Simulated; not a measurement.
# S8Hg2Sn2Ag4, r2SCAN: a self-consistent calculation at fixed positions

Program: an electronic-structure code (development build), plane waves with its own PAW datasets. The cell is a known structure type with other elements put in, at an estimated volume. It was generated, and needn't be a real material.

## Input

Lengths are in Å, energies in eV and positions fractional. Keys for the starting density, mixing and convergence are left out.

```yaml
crystal:
  lattice:
    - [8.256305, 0.0, 0.0]
    - [0.0, 7.162425, 0.0]
    - [0.0, 0.0, 6.82099]
  atoms:
    - { symbol: S, position: [0.0, 0.637, 0.148] }
    - { symbol: S, position: [0.5, 0.363, 0.648] }
    - { symbol: Hg, position: [0.0, 0.6398, 0.53] }
    - { symbol: Hg, position: [0.5, 0.3602, 0.03] }
    - { symbol: S, position: [0.256, 0.178, 0.13] }
    - { symbol: S, position: [0.244, 0.822, 0.63] }
    - { symbol: S, position: [0.744, 0.178, 0.13] }
    - { symbol: S, position: [0.756, 0.822, 0.63] }
    - { symbol: Sn, position: [0.0, 0.339, 0.03] }
    - { symbol: Sn, position: [0.5, 0.661, 0.53] }
    - { symbol: Ag, position: [0.2505, 0.1579, 0.502] }
    - { symbol: Ag, position: [0.2495, 0.8421, 0.002] }
    - { symbol: Ag, position: [0.7495, 0.1579, 0.502] }
    - { symbol: Ag, position: [0.7505, 0.8421, 0.002] }
    - { symbol: S, position: [0.0, 0.32, 0.663] }
    - { symbol: S, position: [0.5, 0.68, 0.163] }
kpoints:
  mp_grid: { grid: [2, 3, 3], shift: [0.5, 0.5, 0.5] }
magnetization:
  spin_polarized: false
scf:
  occupations: { method: fermi_dirac, width: 0.1464 }
  lower_state_search: "off"
hamiltonian:
  pseudopotentials: { kind: paw }
  xc: r2scan
basis:
  ecutwfc: 500
```

## Result

- Free energy: -77399.5284 eV per cell, -4837.4705 eV per atom (its zero depends on the PAW datasets)
- Energy extrapolated to zero smearing: -77399.5232 eV per cell
- Valence electrons: 192
- k-points at the start of the run: 4
- Spin: not polarised

Electrons near each atom are the smooth valence density's integral over a sphere (radii in Å: S 1.32, Hg 1.40, Sn 1.40, Ag 1.40). The spheres may overlap, only waves up to 11 Å⁻¹ are summed, and the values aren't ionic charges.

| Atom | Electrons |
|---|---|
| S 1 | 5.40 |
| S 2 | 5.40 |
| Hg 3 | 18.64 |
| Hg 4 | 18.64 |
| S 5 | 5.35 |
| S 6 | 5.35 |
| S 7 | 5.35 |
| S 8 | 5.35 |
| Sn 9 | 12.29 |
| Sn 10 | 12.29 |
| Ag 11 | 17.99 |
| Ag 12 | 17.99 |
| Ag 13 | 17.99 |
| Ag 14 | 17.99 |
| S 15 | 5.35 |
| S 16 | 5.35 |

Long-wave Fourier components of the smooth valence density, as its integral over the cell times exp(-iG·r), in electrons:

| h k l | d, Å | Re | Im |
|---|---|---|---|
| 0 1 0 | 7.162 | -0.11 | 0.00 |
| 1 1 0 | 5.410 | 0.00 | 6.37 |
| 1 -1 0 | 5.410 | 0.00 | -6.37 |
| 1 0 1 | 5.258 | -10.6 | 3.12 |
| 1 0 -1 | 5.258 | -10.6 | -3.12 |
| 0 1 1 | 4.939 | -6.80 | 8.19 |
| 0 1 -1 | 4.939 | 6.80 | 8.19 |
| 1 1 1 | 4.239 | 7.37 | -0.23 |
| 1 1 -1 | 4.239 | 7.37 | 0.23 |
| 1 -1 1 | 4.239 | 7.37 | -0.23 |
| 1 -1 -1 | 4.239 | 7.37 | 0.23 |
| 2 0 0 | 4.128 | -10.1 | 0.00 |
| 0 2 0 | 3.581 | -49.6 | 0.00 |
| 2 1 0 | 3.577 | -71.9 | 0.00 |

This state isn't known to be the ground state.
